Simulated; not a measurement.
# Br6Pb2Cs2, a composed functional: a self-consistent calculation at fixed positions

Program: an electronic-structure code (development build), plane waves with its own PAW datasets. The cell is strained, with displaced atoms. It was generated, and needn't be a real material.

## Input

Lengths are in Å, energies in eV and positions fractional. Keys for the starting density, mixing and convergence are left out.

```yaml
crystal:
  lattice:
    - [5.885719, 0.037044, -5.953805]
    - [-0.075947, 5.894195, -0.112992]
    - [5.744027, -0.188939, 5.812113]
  atoms:
    - { symbol: Br, position: [0.255423, 0.467278, 0.738577] }
    - { symbol: Br, position: [0.749465, 0.497901, 0.272637] }
    - { symbol: Br, position: [0.999628, 0.031141, 0.506954] }
    - { symbol: Br, position: [0.494226, 0.036386, 0.0063] }
    - { symbol: Br, position: [0.218819, 0.535284, 0.272266] }
    - { symbol: Br, position: [0.733238, 0.513016, 0.735195] }
    - { symbol: Pb, position: [0.977142, 0.469712, 0.468266] }
    - { symbol: Pb, position: [0.531138, 0.533242, 0.994815] }
    - { symbol: Cs, position: [0.007116, 0.01764, 0.983837] }
    - { symbol: Cs, position: [0.457459, 9.1e-05, 0.509684] }
kpoints:
  mp_grid: { grid: [2, 3, 3], shift: [0.5, 0.0, 0.5] }
magnetization:
  spin_polarized: false
scf:
  occupations: { method: fermi_dirac, width: 0.0948 }
  lower_state_search: "off"
hamiltonian:
  pseudopotentials: { kind: paw }
  xc: { exchange: r2scan, correlation: pbesol }
basis:
  ecutwfc: 500
```

## Result

- Free energy: -52071.4091 eV per cell, -5207.1409 eV per atom (its zero depends on the PAW datasets)
- Energy extrapolated to zero smearing: -52071.4091 eV per cell
- Valence electrons: 88
- k-points at the start of the run: 9
- Spin: not polarised

Electrons near each atom are the smooth valence density's integral over a sphere (radii in Å: Br 1.40, Pb 1.40, Cs 1.40). The spheres may overlap, only waves up to 11 Å⁻¹ are summed, and the values aren't ionic charges.

| Atom | Electrons |
|---|---|
| Br 1 | 6.11 |
| Br 2 | 6.25 |
| Br 3 | 6.17 |
| Br 4 | 6.12 |
| Br 5 | 6.16 |
| Br 6 | 6.15 |
| Pb 7 | 12.06 |
| Pb 8 | 11.83 |
| Cs 9 | 6.67 |
| Cs 10 | 6.68 |

Long-wave Fourier components of the smooth valence density, as its integral over the cell times exp(-iG·r), in electrons:

| h k l | d, Å | Re | Im |
|---|---|---|---|
| 1 0 0 | 8.371 | 0.71 | 1.63 |
| 0 0 1 | 8.165 | -2.67 | -0.64 |
| 0 1 0 | 5.889 | -20.9 | -2.42 |
| 1 0 -1 | 5.878 | -21.7 | 5.34 |
| 1 0 1 | 5.812 | -20.6 | -2.04 |
| 0 1 -1 | 4.883 | 0.73 | 0.71 |
| 1 1 0 | 4.836 | -0.75 | -9.78 |
| 1 -1 0 | 4.798 | 0.26 | -1.20 |
| 0 1 1 | 4.676 | 3.24 | 5.56 |
| 1 1 -1 | 4.244 | 18.8 | -0.10 |
| 1 -1 1 | 4.193 | 19.6 | 6.00 |
| 2 0 0 | 4.186 | 18.6 | -0.94 |
| 1 1 1 | 4.083 | 17.9 | 3.38 |
| 0 0 2 | 4.082 | 19.2 | 4.92 |

This state isn't known to be the ground state.
